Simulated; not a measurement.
# MnGa6Gd2, r2SCAN: a self-consistent calculation at fixed positions

Program: an electronic-structure code (development build), plane waves with its own PAW datasets. The cell is strained, with displaced atoms. It was generated, and needn't be a real material.

## Input

Lengths are in Å, energies in eV and positions fractional. Keys for the starting density, mixing and convergence are left out.

```yaml
crystal:
  lattice:
    - [0.034505, 4.365173, 4.512861]
    - [4.383371, 0.031274, 4.516092]
    - [4.462806, 4.447839, -0.048161]
  atoms:
    - { symbol: Mn, position: [0.527152, 0.469133, 0.509013] }
    - { symbol: Ga, position: [0.783299, 0.196058, 0.21702] }
    - { symbol: Ga, position: [0.199512, 0.792486, 0.204214] }
    - { symbol: Ga, position: [0.204288, 0.784964, 0.796401] }
    - { symbol: Ga, position: [0.748477, 0.222325, 0.805154] }
    - { symbol: Ga, position: [0.232006, 0.232976, 0.760426] }
    - { symbol: Ga, position: [0.775948, 0.803178, 0.205968] }
    - { symbol: Gd, position: [0.229681, 0.244616, 0.277903] }
    - { symbol: Gd, position: [0.759587, 0.751375, 0.756356] }
kpoints:
  mp_grid: { grid: [4, 4, 4], shift: [0.0, 0.5, 0.5] }
magnetization:
  spin_polarized: true
scf:
  occupations: { method: gaussian, width: 0.0251 }
hamiltonian:
  pseudopotentials: { kind: paw }
  xc: r2scan
basis:
  ecutwfc: 500
```

## Result

- Free energy: -45342.5283 eV per cell, -5038.0587 eV per atom (its zero depends on the PAW datasets)
- Energy extrapolated to zero smearing: -45342.5279 eV per cell
- Valence electrons: 129
- k-points at the start of the run: 32
- Spin: collinear
- Total spin moment of the cell: about 11.4 μB

Electrons near each atom are the smooth valence density's integral over a sphere (radii in Å: Mn 1.40, Ga 1.40, Gd 1.40). The spheres may overlap, only waves up to 11 Å⁻¹ are summed, and the values aren't ionic charges. The spin moments are the program's own, from other spheres that don't overlap.

| Atom | Electrons | Spin moment, μB |
|---|---|---|
| Mn 1 | 14.40 | -3.11 |
| Ga 2 | 12.24 | 0.03 |
| Ga 3 | 12.17 | 0.01 |
| Ga 4 | 12.12 | 0.02 |
| Ga 5 | 12.25 | 0.02 |
| Ga 6 | 12.06 | 0.01 |
| Ga 7 | 12.26 | 0.01 |
| Gd 8 | 15.69 | 7.09 |
| Gd 9 | 15.69 | 7.09 |

Long-wave Fourier components of the smooth valence density, as its integral over the cell times exp(-iG·r), in electrons:

| h k l | d, Å | Re | Im |
|---|---|---|---|
| 0 0 1 | 5.213 | 1.41 | 0.91 |
| 1 1 1 | 5.139 | 1.55 | 1.22 |
| 0 1 0 | 5.088 | 3.82 | -2.92 |
| 1 0 0 | 5.083 | 1.86 | 3.01 |
| 1 1 0 | 4.538 | 8.57 | 6.53 |
| 0 1 1 | 4.405 | 9.96 | 2.16 |
| 1 0 1 | 4.390 | 9.36 | -1.72 |
| 1 0 -1 | 3.176 | 15.8 | 6.34 |
| 0 1 -1 | 3.173 | 17.4 | 11.3 |
| 1 1 2 | 3.150 | 18.6 | -4.40 |
| 1 2 1 | 3.145 | 17.9 | 2.11 |
| 2 1 1 | 3.137 | 15.9 | -4.24 |
| 1 -1 0 | 3.070 | 16.3 | -4.97 |
| 1 1 -1 | 2.744 | -4.72 | 3.32 |

This state isn't known to be the ground state.
